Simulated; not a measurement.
# Bi4Y2I2O8, PBE: a self-consistent calculation at fixed positions

Program: an electronic-structure code (development build), plane waves with its own PAW datasets. The cell is a slab in vacuum. It was generated, and needn't be a real material.

## Input

Lengths are in Å, energies in eV and positions fractional. Keys for the starting density, mixing and convergence are left out.

```yaml
crystal:
  lattice:
    - [10.045924, 0.0, 0.0]
    - [0.00491, 3.792782, 0.0]
    - [0.0, 0.0, 22.31999187]
  atoms:
    - { symbol: Bi, position: [0.665636, 0.501193, 0.42776393] }
    - { symbol: Bi, position: [0.519673, 0.508378, 0.58169505] }
    - { symbol: Bi, position: [0.249567, 0.518489, 0.34954605] }
    - { symbol: Bi, position: [0.104689, 0.500997, 0.50729281] }
    - { symbol: "Y", position: [0.961494, 0.006584, 0.38726916] }
    - { symbol: "Y", position: [0.821787, 0.002303, 0.54486624] }
    - { symbol: I, position: [0.378551, 0.977824, 0.46800749] }
    - { symbol: I, position: [0.246709, 0.991993, 0.62566098] }
    - { symbol: O, position: [0.840086, 0.519023, 0.36673634] }
    - { symbol: O, position: [0.68963, 0.505767, 0.51880289] }
    - { symbol: O, position: [0.766361, 0.970631, 0.44598391] }
    - { symbol: O, position: [0.625092, 0.998805, 0.60615633] }
    - { symbol: O, position: [0.092109, 0.480247, 0.41214262] }
    - { symbol: O, position: [0.947658, 0.502447, 0.56477554] }
    - { symbol: O, position: [0.015445, 0.996683, 0.48699766] }
    - { symbol: O, position: [0.865139, 0.980337, 0.65045395] }
kpoints:
  mp_grid: { grid: [2, 5, 1], shift: [0.5, 0.0, 0.0] }
magnetization:
  spin_polarized: false
scf:
  occupations: { method: fermi_dirac }
hamiltonian:
  pseudopotentials: { kind: paw }
  xc: pbe
basis:
  ecutwfc: 420
```

## Result

- Free energy: -76849.0377 eV per cell, -4803.0649 eV per atom (its zero depends on the PAW datasets)
- Energy extrapolated to zero smearing: -76848.8521 eV per cell
- Valence electrons: 164
- k-points at the start of the run: 5
- Spin: not polarised

Electrons near each atom are the smooth valence density's integral over a sphere (radii in Å: Bi 1.40, Y 1.40, I 1.40, O 0.95). The spheres may overlap, only waves up to 11 Å⁻¹ are summed, and the values aren't ionic charges.

| Atom | Electrons |
|---|---|
| Bi 1 | 12.97 |
| Bi 2 | 12.67 |
| Bi 3 | 12.76 |
| Bi 4 | 13.06 |
| Y 5 | 8.95 |
| Y 6 | 8.99 |
| I 7 | 15.11 |
| I 8 | 15.02 |
| O 9 | 5.65 |
| O 10 | 5.77 |
| O 11 | 5.76 |
| O 12 | 5.57 |
| O 13 | 5.75 |
| O 14 | 5.68 |
| O 15 | 5.78 |
| O 16 | 5.21 |

Long-wave Fourier components of the smooth valence density, as the integral over the cell of the density times exp(-iG·r), in electrons:

| h k l | d, Å | Re | Im |
|---|---|---|---|
| 0 0 1 | 22.320 | -137 | -4.21 |
| 0 0 2 | 11.160 | 72.4 | 4.68 |
| 1 0 0 | 10.046 | 10.9 | -1.36 |
| 1 0 1 | 9.161 | -9.71 | -11.2 |
| 1 0 -1 | 9.161 | -6.02 | 6.09 |
| 1 0 2 | 7.466 | 1.91 | 22.3 |
| 1 0 -2 | 7.466 | 1.13 | -2.86 |
| 0 0 3 | 7.440 | -9.41 | -2.08 |
| 1 0 3 | 5.979 | 4.75 | -20.7 |
| 1 0 -3 | 5.979 | -0.45 | -2.02 |
| 0 0 4 | 5.580 | -22.2 | 0.46 |
| 2 0 0 | 5.023 | -14.9 | -0.92 |
| 2 0 1 | 4.900 | 8.23 | 7.19 |
| 2 0 -1 | 4.900 | 6.85 | -1.13 |

This state isn't known to be the ground state.
